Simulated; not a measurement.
# RuNaO2, r2SCAN: a self-consistent calculation at fixed positions

Program: an electronic-structure code (development build), plane waves with its own PAW datasets. The cell is strained, with displaced atoms. It was generated, and needn't be a real material.

## Input

Lengths are in Å, energies in eV and positions fractional. Keys for the starting density, mixing and convergence are left out.

```yaml
crystal:
  lattice:
    - [1.54893, 2.640533, -0.060772]
    - [-1.549701, 2.640979, -0.118691]
    - [0.105749, -1.949218, 5.73447]
  atoms:
    - { symbol: Ru, position: [0.449781, 0.540097, 0.508825] }
    - { symbol: Na, position: [0.006001, 0.057108, 0.005678] }
    - { symbol: O, position: [0.394876, 0.259065, 0.741038] }
    - { symbol: O, position: [0.732042, 0.810081, 0.297584] }
kpoints:
  mp_grid: { grid: [7, 7, 3], shift: [0.0, 0.5, 0.0] }
magnetization:
  spin_polarized: false
scf:
  occupations: { method: fermi_dirac }
  lower_state_search: "off"
hamiltonian:
  pseudopotentials: { kind: paw }
  xc: r2scan
basis:
  ecutwfc: 500
```

## Result

- Free energy: -8515.3696 eV per cell, -2128.8424 eV per atom (its zero depends on the PAW datasets)
- Energy extrapolated to zero smearing: -8515.3159 eV per cell
- Valence electrons: 37
- k-points at the start of the run: 74
- Spin: not polarised

Electrons near each atom are the smooth valence density's integral over a sphere (radii in Å: Ru 1.40, Na 1.40, O 0.95). The spheres may overlap, only waves up to 11 Å⁻¹ are summed, and the values aren't ionic charges.

| Atom | Electrons |
|---|---|
| Ru 1 | 15.19 |
| Na 2 | 8.57 |
| O 3 | 5.70 |
| O 4 | 5.66 |

Long-wave Fourier components of the smooth valence density, as the integral over the cell of the density times exp(-iG·r), in electrons:

| h k l | d, Å | Re | Im |
|---|---|---|---|
| 0 0 1 | 5.662 | -7.48 | 0.73 |
| 0 0 2 | 2.831 | 7.59 | 0.50 |
| 1 0 0 | 2.639 | -5.39 | -1.32 |
| 1 1 -1 | 2.632 | 1.22 | -5.19 |
| 0 1 0 | 2.610 | -0.95 | -0.42 |
| 0 1 -1 | 2.595 | 6.09 | -2.87 |
| 1 0 -1 | 2.550 | 7.85 | 4.64 |
| 1 1 0 | 2.471 | 7.60 | 2.36 |
| 1 1 -2 | 2.310 | 17.8 | -2.68 |
| 1 0 1 | 2.260 | 18.3 | -1.88 |
| 0 1 1 | 2.195 | 17.6 | -6.30 |
| 0 1 -2 | 2.169 | 0.00 | -0.58 |
| 1 0 -2 | 2.102 | 4.61 | -3.19 |
| 1 1 1 | 2.018 | -1.87 | -1.59 |

This state isn't known to be the ground state.
